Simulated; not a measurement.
# Sn4Lu4Pt4, a composed functional: a self-consistent calculation at fixed positions

Program: an electronic-structure code (development build), plane waves with its own PAW datasets. The cell is a slab in vacuum. It was generated, and needn't be a real material.

## Input

Lengths are in Å, energies in eV and positions fractional. Keys for the starting density, mixing and convergence are left out.

```yaml
crystal:
  lattice:
    - [4.263609, 0.0, 0.0]
    - [-0.177325, -7.028406, 0.0]
    - [0.0, 0.0, 14.920187]
  atoms:
    - { symbol: Sn, position: [0.763003, 0.183646, 0.28511] }
    - { symbol: Sn, position: [0.229045, 0.816363, 0.368115] }
    - { symbol: Sn, position: [0.252922, 0.33194, 0.03309] }
    - { symbol: Sn, position: [0.735641, 0.673261, 0.11102] }
    - { symbol: Lu, position: [0.721309, 0.515196, 0.430702] }
    - { symbol: Lu, position: [0.261482, 0.477918, 0.2248] }
    - { symbol: Lu, position: [0.245954, 0.000816, 0.170085] }
    - { symbol: Lu, position: [0.773852, 0.006834, 0.48113] }
    - { symbol: Pt, position: [0.749726, 0.295863, 0.114558] }
    - { symbol: Pt, position: [0.248361, 0.699351, 0.022926] }
    - { symbol: Pt, position: [0.241558, 0.202668, 0.370369] }
    - { symbol: Pt, position: [0.72038, 0.792113, 0.283901] }
kpoints:
  mp_grid: { grid: [4, 3, 1], shift: [0.0, 0.5, 0.0] }
magnetization:
  spin_polarized: false
scf:
  occupations: { method: fermi_dirac, width: 0.059 }
  lower_state_search: "off"
hamiltonian:
  pseudopotentials: { kind: paw }
  xc: { exchange: r2scan, correlation: pbesol }
basis:
  ecutwfc: 500
```

## Result

- Free energy: -133417.5742 eV per cell, -11118.1312 eV per atom (its zero depends on the PAW datasets)
- Energy extrapolated to zero smearing: -133417.5263 eV per cell
- Valence electrons: 228
- k-points at the start of the run: 7
- Spin: not polarised

Electrons near each atom are the smooth valence density's integral over a sphere (radii in Å: Sn 1.40, Lu 1.40, Pt 1.40). The spheres may overlap, only waves up to 11 Å⁻¹ are summed, and the values aren't ionic charges.

| Atom | Electrons |
|---|---|
| Sn 1 | 12.78 |
| Sn 2 | 12.73 |
| Sn 3 | 12.58 |
| Sn 4 | 12.61 |
| Lu 5 | 22.72 |
| Lu 6 | 22.95 |
| Lu 7 | 22.88 |
| Lu 8 | 22.77 |
| Pt 9 | 17.39 |
| Pt 10 | 17.14 |
| Pt 11 | 17.31 |
| Pt 12 | 17.38 |

Long-wave Fourier components of the smooth valence density, as its integral over the cell times exp(-iG·r), in electrons:

| h k l | d, Å | Re | Im |
|---|---|---|---|
| 0 0 1 | 14.920 | -4.33 | -138 |
| 0 0 2 | 7.460 | 6.16 | -0.60 |
| 0 1 0 | 7.028 | -2.30 | -1.97 |
| 0 1 1 | 6.358 | -25.9 | 3.63 |
| 0 1 -1 | 6.358 | -17.3 | 0.39 |
| 0 1 2 | 5.116 | -7.82 | 6.82 |
| 0 1 -2 | 5.116 | 0.54 | 0.94 |
| 0 0 3 | 4.973 | -11.6 | -38.4 |
| 1 0 0 | 4.262 | -2.20 | -1.03 |
| 1 0 1 | 4.098 | -10.9 | -40.8 |
| 1 0 -1 | 4.098 | 7.78 | -46.7 |
| 0 1 3 | 4.060 | -21.5 | 17.3 |
| 0 1 -3 | 4.060 | -12.2 | -0.17 |
| 0 0 4 | 3.730 | 9.18 | 15.5 |

This state isn't known to be the ground state.
